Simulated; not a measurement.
# Y6As2, a composed functional: a self-consistent calculation at fixed positions

Program: an electronic-structure code (development build), plane waves with its own PAW datasets. The cell is a known structure type with other elements put in, at an estimated volume. It was generated, and needn't be a real material.

## Input

Lengths are in Å, energies in eV and positions fractional. Keys for the starting density, mixing and convergence are left out.

```yaml
crystal:
  lattice:
    - [5.846882, 0.0, 0.0]
    - [0.0, 5.846882, 0.0]
    - [0.0, 0.0, 5.846882]
  atoms:
    - { symbol: "Y", position: [0.25, 0.0, 0.5] }
    - { symbol: "Y", position: [0.5, 0.75, 0.0] }
    - { symbol: "Y", position: [0.75, 0.0, 0.5] }
    - { symbol: "Y", position: [0.5, 0.25, 0.0] }
    - { symbol: "Y", position: [0.0, 0.5, 0.75] }
    - { symbol: "Y", position: [0.0, 0.5, 0.25] }
    - { symbol: As, position: [0.0, 0.0, 0.0] }
    - { symbol: As, position: [0.5, 0.5, 0.5] }
kpoints:
  mp_grid: { grid: [3, 3, 3], shift: [0.5, 0.5, 0.5] }
magnetization:
  spin_polarized: false
scf:
  occupations: { method: fermi_dirac }
  lower_state_search: "off"
hamiltonian:
  pseudopotentials: { kind: paw }
  xc: { exchange: r2scan, correlation: pbe }
basis:
  ecutwfc: 500
```

## Result

- Free energy: -32886.9686 eV per cell, -4110.8711 eV per atom (its zero depends on the PAW datasets)
- Energy extrapolated to zero smearing: -32886.8585 eV per cell
- Valence electrons: 96
- k-points at the start of the run: 4
- Spin: not polarised

Electrons near each atom are the smooth valence density's integral over a sphere (radii in Å: Y 1.40, As 1.40). The spheres may overlap, only waves up to 11 Å⁻¹ are summed, and the values aren't ionic charges.

| Atom | Electrons |
|---|---|
| Y 1 | 9.00 |
| Y 2 | 9.00 |
| Y 3 | 9.00 |
| Y 4 | 9.00 |
| Y 5 | 9.00 |
| Y 6 | 9.00 |
| As 7 | 14.07 |
| As 8 | 14.07 |

Long-wave Fourier components of the smooth valence density, as its integral over the cell times exp(-iG·r), in electrons:

| h k l | d, Å | Re | Im |
|---|---|---|---|
| 0 1 1 | 4.134 | 9.57 | 0.00 |
| 0 1 -1 | 4.134 | 9.57 | 0.00 |
| 1 0 1 | 4.134 | 9.57 | 0.00 |
| 1 0 -1 | 4.134 | 9.57 | 0.00 |
| 1 1 0 | 4.134 | 9.57 | 0.00 |
| 1 -1 0 | 4.134 | 9.57 | 0.00 |
| 0 0 2 | 2.923 | 30.8 | 0.00 |
| 0 2 0 | 2.923 | 30.8 | 0.00 |
| 2 0 0 | 2.923 | 30.8 | 0.00 |
| 0 1 2 | 2.615 | 17.2 | 0.00 |
| 0 1 -2 | 2.615 | 17.2 | 0.00 |
| 0 2 1 | 2.615 | -17.2 | 0.00 |
| 0 2 -1 | 2.615 | -17.2 | 0.00 |
| 1 0 2 | 2.615 | -17.2 | 0.00 |

This state isn't known to be the ground state.
